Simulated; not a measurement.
# CuI4N, LDA: a self-consistent calculation at fixed positions

Program: an electronic-structure code (development build), plane waves with its own PAW datasets. The cell is a known structure type with other elements put in, then strained and with its atoms displaced. It was generated, and needn't be a real material.

## Input

Lengths are in Å, energies in eV and positions fractional. Keys for the starting density, mixing and convergence are left out.

```yaml
crystal:
  lattice:
    - [9.159657, -0.16422, 0.108067]
    - [-0.145092, 9.201839, -0.167424]
    - [0.039767, -0.088952, 4.442979]
  atoms:
    - { symbol: Cu, position: [0.996024, 0.998375, 0.012269] }
    - { symbol: I, position: [0.071497, 0.269492, 0.070514] }
    - { symbol: I, position: [0.74521, 0.070627, 0.057323] }
    - { symbol: I, position: [0.268163, 0.938756, 0.054408] }
    - { symbol: "N", position: [0.01679, 0.009847, 0.606273] }
    - { symbol: I, position: [0.936274, 0.74011, 0.045959] }
kpoints:
  mp_grid: { grid: [2, 2, 4], shift: [0.5, 0.0, 0.5] }
magnetization:
  spin_polarized: false
scf:
  occupations: { method: gaussian, width: 0.2956 }
  lower_state_search: "off"
hamiltonian:
  pseudopotentials: { kind: paw }
  xc: lda
basis:
  ecutwfc: 420
```

## Result

- Free energy: -36345.7334 eV per cell, -6057.6222 eV per atom (its zero depends on the PAW datasets)
- Energy extrapolated to zero smearing: -36345.4219 eV per cell
- Valence electrons: 92
- k-points at the start of the run: 8
- Spin: not polarised

Electrons near each atom are the smooth valence density's integral over a sphere (radii in Å: Cu 1.40, I 1.40, N 1.02). The spheres may overlap, only waves up to 11 Å⁻¹ are summed, and the values aren't ionic charges.

| Atom | Electrons |
|---|---|
| Cu 1 | 19.16 |
| I 2 | 14.98 |
| I 3 | 15.02 |
| I 4 | 14.98 |
| N 5 | 4.31 |
| I 6 | 15.02 |

Long-wave Fourier components of the smooth valence density, as its integral over the cell times exp(-iG·r), in electrons:

| h k l | d, Å | Re | Im |
|---|---|---|---|
| 0 1 0 | 9.193 | 49.3 | -0.87 |
| 1 0 0 | 9.155 | 49.7 | -0.65 |
| 1 -1 0 | 6.597 | 18.1 | 0.29 |
| 1 1 0 | 6.382 | 17.4 | -0.04 |
| 0 2 0 | 4.596 | 12.5 | 0.33 |
| 2 0 0 | 4.577 | 11.9 | 1.33 |
| 0 0 1 | 4.440 | 61.7 | -16.9 |
| 1 -2 0 | 4.163 | -24.1 | -1.06 |
| 2 -1 0 | 4.153 | 15.9 | 0.88 |
| 0 1 -1 | 4.058 | 34.1 | 6.27 |
| 1 2 0 | 4.054 | 16.3 | -0.14 |
| 2 1 0 | 4.044 | -24.0 | 4.22 |
| 1 0 1 | 4.026 | 31.8 | -5.76 |
| 1 0 -1 | 3.964 | 32.4 | 6.68 |

This state isn't known to be the ground state.
